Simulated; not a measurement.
# O6B2Tl6, r2SCAN: a self-consistent calculation at fixed positions

Program: an electronic-structure code (development build), plane waves with its own PAW datasets. The cell is disordered. It was generated, and needn't be a real material.

## Input

Lengths are in Å, energies in eV and positions fractional. Keys for the starting density, mixing and convergence are left out.

```yaml
crystal:
  lattice:
    - [5.835234, -0.799611, -1.849982]
    - [-0.786561, 6.787265, 0.048665]
    - [0.200894, 1.258308, 7.381759]
  atoms:
    - { symbol: O, position: [0.472147, 0.029513, 0.236939] }
    - { symbol: O, position: [0.664535, 0.216638, 0.043069] }
    - { symbol: O, position: [0.943133, 0.038793, 0.158362] }
    - { symbol: O, position: [0.872694, 0.726788, 0.445862] }
    - { symbol: O, position: [0.298678, 0.268274, 0.212947] }
    - { symbol: O, position: [0.24094, 0.245881, 0.483655] }
    - { symbol: B, position: [0.980579, 0.711278, 0.177908] }
    - { symbol: B, position: [0.616387, 0.860237, 0.517684] }
    - { symbol: Tl, position: [0.437469, 0.987163, 0.768277] }
    - { symbol: Tl, position: [0.488022, 0.666297, 0.155388] }
    - { symbol: Tl, position: [0.002029, 0.627798, 0.823108] }
    - { symbol: Tl, position: [0.814918, 0.339642, 0.382209] }
    - { symbol: Tl, position: [0.99134, 0.133377, 0.807213] }
    - { symbol: Tl, position: [0.448158, 0.481701, 0.767105] }
kpoints:
  mp_grid: { grid: [3, 3, 3], shift: [0.0, 0.5, 0.5] }
magnetization:
  spin_polarized: false
scf:
  occupations: { method: fermi_dirac }
  lower_state_search: "off"
hamiltonian:
  pseudopotentials: { kind: paw }
  xc: r2scan
basis:
  ecutwfc: 500
```

## Result

- Free energy: -72447.7722 eV per cell, -5174.8409 eV per atom (its zero depends on the PAW datasets)
- Energy extrapolated to zero smearing: -72447.6101 eV per cell
- Valence electrons: 120
- k-points at the start of the run: 14
- Spin: not polarised

Electrons near each atom are the smooth valence density's integral over a sphere (radii in Å: O 0.95, B 1.15, Tl 1.40). The spheres may overlap, only waves up to 11 Å⁻¹ are summed, and the values aren't ionic charges.

| Atom | Electrons |
|---|---|
| O 1 | 5.24 |
| O 2 | 5.30 |
| O 3 | 5.23 |
| O 4 | 5.37 |
| O 5 | 5.19 |
| O 6 | 5.30 |
| B 7 | 1.91 |
| B 8 | 1.94 |
| Tl 9 | 11.19 |
| Tl 10 | 11.15 |
| Tl 11 | 11.19 |
| Tl 12 | 11.11 |
| Tl 13 | 11.17 |
| Tl 14 | 11.18 |

Long-wave Fourier components of the smooth valence density, as the integral over the cell of the density times exp(-iG·r), in electrons:

| h k l | d, Å | Re | Im |
|---|---|---|---|
| 0 0 1 | 7.123 | 7.34 | 4.00 |
| 0 1 0 | 6.595 | 0.26 | -9.95 |
| 1 0 0 | 5.784 | -4.94 | 2.60 |
| 1 0 -1 | 5.208 | -15.0 | -8.52 |
| 0 1 1 | 5.125 | 0.12 | 3.44 |
| 1 -1 0 | 4.861 | 2.18 | 1.31 |
| 1 -1 -1 | 4.731 | -3.89 | 7.26 |
| 0 1 -1 | 4.596 | 7.38 | 4.77 |
| 1 0 1 | 4.005 | 3.83 | 2.48 |
| 1 1 0 | 3.970 | -2.13 | -4.59 |
| 1 1 -1 | 3.650 | 17.6 | 4.54 |
| 0 0 2 | 3.561 | -26.4 | 8.48 |
| 1 -1 1 | 3.549 | -0.68 | 4.46 |
| 1 0 -2 | 3.465 | 16.0 | -5.97 |

This state isn't known to be the ground state.
